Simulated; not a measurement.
# AsBO4, a composed functional: a self-consistent calculation at fixed positions

Program: an electronic-structure code (development build), plane waves with its own PAW datasets. The cell is a known structure type with other elements put in, at an estimated volume, with no exact symmetry. It was generated, and needn't be a real material.

## Input

Lengths are in Å, energies in eV and positions fractional. Keys for the starting density, mixing and convergence are left out.

```yaml
crystal:
  lattice:
    - [0.04912061, 4.43419623, -0.06878308]
    - [4.31375567, 0.04912061, 0.00125707]
    - [2.18047903, 2.29408674, -3.2953668]
  atoms:
    - { symbol: As, position: [0.032699, 0.979192, 0.996688] }
    - { symbol: B, position: [0.756305, 0.263812, 0.529363] }
    - { symbol: O, position: [0.380405, 0.312659, 0.725113] }
    - { symbol: O, position: [0.686873, 0.06923, 0.325548] }
    - { symbol: O, position: [0.909842, 0.004359, 0.680459] }
    - { symbol: O, position: [0.022258, 0.592442, 0.288421] }
kpoints:
  mp_grid: { grid: [5, 5, 6], shift: [0.5, 0.0, 0.0] }
magnetization:
  spin_polarized: false
scf:
  occupations: { method: fermi_dirac, width: 0.0341 }
  lower_state_search: "off"
hamiltonian:
  pseudopotentials: { kind: paw }
  xc: { exchange: r2scan, correlation: pbe }
basis:
  ecutwfc: 500
```

## Result

- Free energy: -7293.5813 eV per cell, -1215.5969 eV per atom (its zero depends on the PAW datasets)
- Energy extrapolated to zero smearing: -7293.5813 eV per cell
- Valence electrons: 42
- k-points at the start of the run: 76
- Spin: not polarised

Electrons near each atom are the smooth valence density's integral over a sphere (radii in Å: As 1.40, B 1.15, O 0.95). The spheres may overlap, only waves up to 11 Å⁻¹ are summed, and the values aren't ionic charges.

| Atom | Electrons |
|---|---|
| As 1 | 17.85 |
| B 2 | 5.27 |
| O 3 | 6.14 |
| O 4 | 5.90 |
| O 5 | 6.01 |
| O 6 | 6.26 |

Long-wave Fourier components of the smooth valence density, as its integral over the cell times exp(-iG·r), in electrons:

| h k l | d, Å | Re | Im |
|---|---|---|---|
| 1 0 1 | 3.720 | 13.2 | -8.83 |
| 1 0 0 | 3.613 | 14.1 | 2.44 |
| 0 1 0 | 3.599 | 14.0 | -4.12 |
| 0 1 1 | 3.595 | 13.4 | 6.62 |
| 0 0 1 | 3.260 | 2.95 | 0.53 |
| 1 1 1 | 3.126 | 8.87 | 0.51 |
| 1 -1 0 | 3.057 | 8.66 | -1.44 |
| 1 1 2 | 2.281 | 8.66 | -12.5 |
| 1 -1 1 | 2.256 | 8.69 | 7.60 |
| 1 1 0 | 2.233 | 7.68 | 10.4 |
| 2 0 1 | 2.216 | -1.93 | -3.27 |
| 1 -1 -1 | 2.205 | 7.91 | -15.1 |
| 0 2 1 | 2.156 | -1.90 | 0.97 |
| 1 0 2 | 1.976 | 4.19 | -1.96 |

This state isn't known to be the ground state.
